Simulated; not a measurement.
# Sb4Nd3Pt7, BLYP: a self-consistent calculation at fixed positions

Program: an electronic-structure code (development build), plane waves with its own PAW datasets. The cell is strained, with displaced atoms. It was generated, and needn't be a real material.

## Input

Lengths are in Å, energies in eV and positions fractional. Keys for the starting density, mixing and convergence are left out.

```yaml
crystal:
  lattice:
    - [-0.012595, 4.313257, -0.0081]
    - [8.277939, -2.180745, 0.001218]
    - [-1.807897, 2.177091, -8.193256]
  atoms:
    - { symbol: Sb, position: [0.407158, 0.181559, 0.382451] }
    - { symbol: Sb, position: [0.576633, 0.891782, 0.587463] }
    - { symbol: Nd, position: [0.177472, 0.675519, 0.298054] }
    - { symbol: Nd, position: [0.808035, 0.356843, 0.705883] }
    - { symbol: Nd, position: [0.464096, 0.024564, 0.022851] }
    - { symbol: Pt, position: [0.12629, 0.023775, 0.70425] }
    - { symbol: Pt, position: [0.805067, 0.940009, 0.277838] }
    - { symbol: Pt, position: [0.34196, 0.591489, 0.829927] }
    - { symbol: Pt, position: [0.602084, 0.421903, 0.169357] }
    - { symbol: Pt, position: [0.937717, 0.684433, 0.708555] }
    - { symbol: Pt, position: [0.000392, 0.325021, 0.320592] }
    - { symbol: Pt, position: [0.480274, 0.467148, 0.469101] }
    - { symbol: Sb, position: [0.11902, 0.306693, 0.990518] }
    - { symbol: Sb, position: [0.802376, 0.702165, 0.006174] }
kpoints:
  mp_grid: { grid: [5, 3, 3], shift: [0.0, 0.0, 0.5] }
magnetization:
  spin_polarized: false
scf:
  occupations: { method: fermi_dirac }
  lower_state_search: "off"
hamiltonian:
  pseudopotentials: { kind: paw }
  xc: blyp
basis:
  ecutwfc: 420
```

## Result

- Free energy: -135902.4429 eV per cell, -9707.3173 eV per atom (its zero depends on the PAW datasets)
- Energy extrapolated to zero smearing: -135901.6034 eV per cell
- Valence electrons: 228
- k-points at the start of the run: 23
- Spin: not polarised

Electrons near each atom are the smooth valence density's integral over a sphere (radii in Å: Sb 1.40, Nd 1.40, Pt 1.40). The spheres may overlap, only waves up to 11 Å⁻¹ are summed, and the values aren't ionic charges.

| Atom | Electrons |
|---|---|
| Sb 1 | 13.60 |
| Sb 2 | 13.37 |
| Nd 3 | 11.59 |
| Nd 4 | 11.65 |
| Nd 5 | 11.56 |
| Pt 6 | 17.15 |
| Pt 7 | 17.06 |
| Pt 8 | 17.25 |
| Pt 9 | 17.33 |
| Pt 10 | 17.25 |
| Pt 11 | 17.39 |
| Pt 12 | 17.38 |
| Sb 13 | 13.32 |
| Sb 14 | 13.44 |

Long-wave Fourier components of the smooth valence density, as its integral over the cell times exp(-iG·r), in electrons:

| h k l | d, Å | Re | Im |
|---|---|---|---|
| 0 0 1 | 8.190 | -8.66 | -6.02 |
| 0 1 0 | 8.079 | -20.9 | -2.27 |
| 0 1 -1 | 6.489 | 20.1 | 3.00 |
| 0 1 1 | 5.219 | -32.2 | 7.49 |
| 1 -1 1 | 4.101 | 7.86 | -1.69 |
| 0 0 2 | 4.095 | -25.2 | 5.49 |
| 1 0 0 | 4.085 | -0.31 | 3.56 |
| 0 2 0 | 4.040 | 10.4 | 12.7 |
| 0 1 -2 | 4.016 | -12.3 | 5.72 |
| 1 -1 0 | 3.987 | 17.4 | -2.21 |
| 1 0 1 | 3.985 | 19.5 | 12.5 |
| 0 2 -1 | 3.977 | -35.4 | -17.9 |
| 1 -1 2 | 3.414 | -14.7 | 5.11 |
| 1 -2 1 | 3.399 | -0.01 | -13.8 |

This state isn't known to be the ground state.
